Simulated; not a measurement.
# B2Rh3Ce, PBE: a self-consistent calculation at fixed positions

Program: an electronic-structure code (development build), plane waves with its own PAW datasets. The cell matches entry 1510972 of the Crystallography Open Database, at 0.981 times its volume per atom.

## Input

Lengths are in Å, energies in eV and positions fractional. Keys for the starting density, mixing and convergence are left out.

```yaml
crystal:
  lattice:
    - [2.732093, 4.73212, 0.0]
    - [-2.732093, 4.73212, 0.0]
    - [0.0, 0.0, 3.065469]
  atoms:
    - { symbol: B, position: [0.3333, 0.3334, 0.0] }
    - { symbol: B, position: [0.6666, 0.6667, 0.0] }
    - { symbol: Rh, position: [0.5, 0.5, 0.5] }
    - { symbol: Rh, position: [0.5, 0.0, 0.5] }
    - { symbol: Rh, position: [0.0, 0.5, 0.5] }
    - { symbol: Ce, position: [0.0, 0.0, 0.0] }
kpoints:
  mp_grid: { grid: [4, 4, 6], shift: [0.0, 0.0, 0.5] }
magnetization:
  spin_polarized: false
scf:
  occupations: { method: fermi_dirac }
  lower_state_search: "off"
hamiltonian:
  pseudopotentials: { kind: paw }
  xc: pbe
basis:
  ecutwfc: 420
```

## Result

- Free energy: -26100.2003 eV per cell, -4350.0334 eV per atom (its zero depends on the PAW datasets)
- Energy extrapolated to zero smearing: -26100.0853 eV per cell
- Valence electrons: 69
- k-points at the start of the run: 21
- Spin: not polarised

Electrons near each atom are the smooth valence density's integral over a sphere (radii in Å: B 1.15, Rh 1.40, Ce 1.40). The spheres may overlap, only waves up to 11 Å⁻¹ are summed, and the values aren't ionic charges.

| Atom | Electrons |
|---|---|
| B 1 | 3.05 |
| B 2 | 3.05 |
| Rh 3 | 16.66 |
| Rh 4 | 16.66 |
| Rh 5 | 16.66 |
| Ce 6 | 9.48 |

Long-wave Fourier components of the smooth valence density, as its integral over the cell times exp(-iG·r), in electrons:

| h k l | d, Å | Re | Im |
|---|---|---|---|
| 0 1 0 | 4.732 | -8.21 | 0.00 |
| 1 0 0 | 4.732 | -8.21 | 0.00 |
| 1 1 0 | 4.732 | -8.20 | 0.00 |
| 0 0 1 | 3.066 | -25.1 | 0.00 |
| 1 -1 0 | 2.732 | -3.85 | 0.00 |
| 1 2 0 | 2.732 | -3.85 | 0.00 |
| 2 1 0 | 2.732 | -3.85 | 0.00 |
| 0 1 1 | 2.573 | 11.5 | 0.00 |
| 0 1 -1 | 2.573 | 11.5 | 0.00 |
| 1 0 1 | 2.573 | 11.5 | 0.00 |
| 1 0 -1 | 2.573 | 11.5 | 0.00 |
| 1 1 1 | 2.573 | 11.5 | 0.00 |
| 1 1 -1 | 2.573 | 11.5 | 0.00 |
| 0 2 0 | 2.366 | 27.0 | 0.00 |

This state isn't known to be the ground state.
